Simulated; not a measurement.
# CdTi, PBE: a self-consistent calculation at fixed positions

Program: an electronic-structure code (development build), plane waves with its own PAW datasets. The cell is a known structure type with other elements put in, at an estimated volume. It was generated, and needn't be a real material.

## Input

Lengths are in Å, energies in eV and positions fractional. Keys for the starting density, mixing and convergence are left out.

```yaml
crystal:
  lattice:
    - [2.994159, 0.0, 0.0]
    - [0.0, 2.994159, 0.0]
    - [0.0, 0.0, 4.206474]
  atoms:
    - { symbol: Cd, position: [0.0, 0.0, 0.0] }
    - { symbol: Ti, position: [0.5, 0.5, 0.5] }
kpoints:
  mp_grid: { grid: [6, 6, 4], shift: [0.5, 0.5, 0.0] }
magnetization:
  spin_polarized: false
scf:
  occupations: { method: methfessel_paxton, width: 0.0375 }
  lower_state_search: "off"
hamiltonian:
  pseudopotentials: { kind: paw }
  xc: pbe
basis:
  ecutwfc: 420
```

## Result

- Free energy: -10754.0581 eV per cell, -5377.0291 eV per atom (its zero depends on the PAW datasets)
- Energy extrapolated to zero smearing: -10754.0579 eV per cell
- Valence electrons: 32
- k-points at the start of the run: 18
- Spin: not polarised

Electrons near each atom are the smooth valence density's integral over a sphere (radii in Å: Cd 1.40, Ti 1.40). The spheres may overlap, only waves up to 11 Å⁻¹ are summed, and the values aren't ionic charges.

| Atom | Electrons |
|---|---|
| Cd 1 | 18.96 |
| Ti 2 | 10.72 |

Long-wave Fourier components of the smooth valence density, as its integral over the cell times exp(-iG·r), in electrons:

| h k l | d, Å | Re | Im |
|---|---|---|---|
| 0 0 1 | 4.207 | 7.01 | 0.00 |
| 0 1 0 | 2.994 | 6.26 | 0.00 |
| 1 0 0 | 2.994 | 6.26 | 0.00 |
| 0 1 1 | 2.439 | 17.4 | 0.00 |
| 0 1 -1 | 2.439 | 17.4 | 0.00 |
| 1 0 1 | 2.439 | 17.4 | 0.00 |
| 1 0 -1 | 2.439 | 17.4 | 0.00 |
| 1 1 0 | 2.117 | 15.0 | 0.00 |
| 1 -1 0 | 2.117 | 15.0 | 0.00 |
| 0 0 2 | 2.103 | 15.0 | 0.00 |
| 1 1 1 | 1.891 | 4.04 | 0.00 |
| 1 1 -1 | 1.891 | 4.04 | 0.00 |
| 1 -1 1 | 1.891 | 4.04 | 0.00 |
| 1 -1 -1 | 1.891 | 4.04 | 0.00 |

This state isn't known to be the ground state.
